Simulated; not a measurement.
# Sc2Au2Si2, PBE: a self-consistent calculation at fixed positions

Program: an electronic-structure code (development build), plane waves with its own PAW datasets. The cell matches entry 1510292 of the Crystallography Open Database, at 0.997 times its volume per atom.

## Input

Lengths are in Å, energies in eV and positions fractional. Keys for the starting density, mixing and convergence are left out.

```yaml
crystal:
  lattice:
    - [4.207192, 0.0, 0.0]
    - [-2.103596, 3.643536, 0.0]
    - [0.0, 0.0, 6.795235]
  atoms:
    - { symbol: Sc, position: [0.0, 0.0, 0.5] }
    - { symbol: Au, position: [0.6667, 0.3333, 0.2158] }
    - { symbol: Au, position: [0.6666, 0.3333, 0.7842] }
    - { symbol: Sc, position: [0.0, 0.0, 0.0] }
    - { symbol: Si, position: [0.3333, 0.6667, 0.297] }
    - { symbol: Si, position: [0.3334, 0.6667, 0.703] }
kpoints:
  mp_grid: { grid: [5, 5, 3], shift: [0.0, 0.0, 0.0] }
magnetization:
  spin_polarized: false
scf:
  occupations: { method: fermi_dirac }
  lower_state_search: "off"
hamiltonian:
  pseudopotentials: { kind: paw }
  xc: pbe
basis:
  ecutwfc: 420
```

## Result

- Free energy: -31846.4330 eV per cell, -5307.7388 eV per atom (its zero depends on the PAW datasets)
- Energy extrapolated to zero smearing: -31846.4081 eV per cell
- Valence electrons: 68
- k-points at the start of the run: 24
- Spin: not polarised

Electrons near each atom are the smooth valence density's integral over a sphere (radii in Å: Sc 1.40, Au 1.40, Si 1.40). The spheres may overlap, only waves up to 11 Å⁻¹ are summed, and the values aren't ionic charges.

| Atom | Electrons |
|---|---|
| Sc 1 | 9.64 |
| Au 2 | 18.15 |
| Au 3 | 18.15 |
| Sc 4 | 9.59 |
| Si 5 | 3.59 |
| Si 6 | 3.59 |

Long-wave Fourier components of the smooth valence density, as its integral over the cell times exp(-iG·r), in electrons:

| h k l | d, Å | Re | Im |
|---|---|---|---|
| 0 0 1 | 6.795 | 5.47 | 0.00 |
| 0 1 0 | 3.643 | -0.59 | -20.6 |
| 1 0 0 | 3.643 | -0.60 | 20.6 |
| 1 -1 0 | 3.643 | -0.60 | -20.6 |
| 0 0 2 | 3.398 | -11.9 | 0.00 |
| 0 1 1 | 3.211 | -2.26 | -5.25 |
| 0 1 -1 | 3.211 | -2.26 | -5.25 |
| 1 0 1 | 3.211 | -2.26 | 5.24 |
| 1 0 -1 | 3.211 | -2.27 | 5.26 |
| 1 -1 1 | 3.211 | -2.26 | -5.24 |
| 1 -1 -1 | 3.211 | -2.27 | -5.26 |
| 0 1 2 | 2.485 | 19.6 | 14.3 |
| 0 1 -2 | 2.485 | 19.6 | 14.3 |
| 1 0 2 | 2.485 | 19.6 | -14.3 |

This state isn't known to be the ground state.
